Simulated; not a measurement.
# Pd2Si6Y2, revPBE: a self-consistent calculation at fixed positions

Program: an electronic-structure code (development build), plane waves with its own PAW datasets. The cell is a known structure type with other elements put in, at an estimated volume. It was generated, and needn't be a real material.

## Input

Lengths are in Å, energies in eV and positions fractional. Keys for the starting density, mixing and convergence are left out.

```yaml
crystal:
  lattice:
    - [-4.062035, 0.0, 0.0]
    - [0.0, -3.998218, 0.0]
    - [0.0, 1.999109, 10.614979]
  atoms:
    - { symbol: Pd, position: [0.5, 0.6141, 0.2282] }
    - { symbol: Si, position: [0.0, 0.5621, 0.1242] }
    - { symbol: "Y", position: [0.0, 0.1664, 0.3328] }
    - { symbol: Si, position: [0.5, 0.0585, 0.117] }
    - { symbol: Si, position: [0.5, 0.2855, 0.571] }
    - { symbol: Pd, position: [0.5, 0.3935, 0.787] }
    - { symbol: Si, position: [0.5, 0.724, 0.448] }
    - { symbol: "Y", position: [0.0, 0.8275, 0.655] }
    - { symbol: Si, position: [0.0, 0.4457, 0.8914] }
    - { symbol: Si, position: [0.5, 0.9398, 0.8796] }
kpoints:
  mp_grid: { grid: [5, 5, 2], shift: [0.5, 0.5, 0.0] }
magnetization:
  spin_polarized: false
scf:
  occupations: { method: fermi_dirac }
  lower_state_search: "off"
hamiltonian:
  pseudopotentials: { kind: paw }
  xc: revpbe
basis:
  ecutwfc: 420
```

## Result

- Free energy: -25497.0455 eV per cell, -2549.7045 eV per atom (its zero depends on the PAW datasets)
- Energy extrapolated to zero smearing: -25497.0050 eV per cell
- Valence electrons: 82
- k-points at the start of the run: 18
- Spin: not polarised

Electrons near each atom are the smooth valence density's integral over a sphere (radii in Å: Pd 1.40, Si 1.40, Y 1.40). The spheres may overlap, only waves up to 11 Å⁻¹ are summed, and the values aren't ionic charges.

| Atom | Electrons |
|---|---|
| Pd 1 | 18.02 |
| Si 2 | 3.64 |
| Y 3 | 8.96 |
| Si 4 | 3.57 |
| Si 5 | 3.69 |
| Pd 6 | 18.11 |
| Si 7 | 3.66 |
| Y 8 | 8.96 |
| Si 9 | 3.56 |
| Si 10 | 3.76 |

Long-wave Fourier components of the smooth valence density, as its integral over the cell times exp(-iG·r), in electrons:

| h k l | d, Å | Re | Im |
|---|---|---|---|
| 0 0 1 | 10.615 | -0.48 | -0.53 |
| 0 0 2 | 5.308 | -31.2 | 1.66 |
| 1 0 0 | 4.062 | -18.0 | 0.00 |
| 0 1 0 | 3.929 | -15.3 | 0.78 |
| 0 1 -1 | 3.929 | -15.3 | -0.78 |
| 1 0 1 | 3.794 | -8.63 | -0.41 |
| 1 0 -1 | 3.794 | -8.63 | 0.41 |
| 0 0 3 | 3.538 | -6.20 | 3.88 |
| 0 1 1 | 3.481 | 1.96 | -1.65 |
| 0 1 -2 | 3.481 | 1.96 | 1.65 |
| 1 0 2 | 3.226 | 16.0 | -2.41 |
| 1 0 -2 | 3.226 | 16.0 | 2.41 |
| 0 1 2 | 2.911 | 25.4 | -1.82 |
| 0 1 -3 | 2.911 | 25.4 | 1.82 |

This state isn't known to be the ground state.
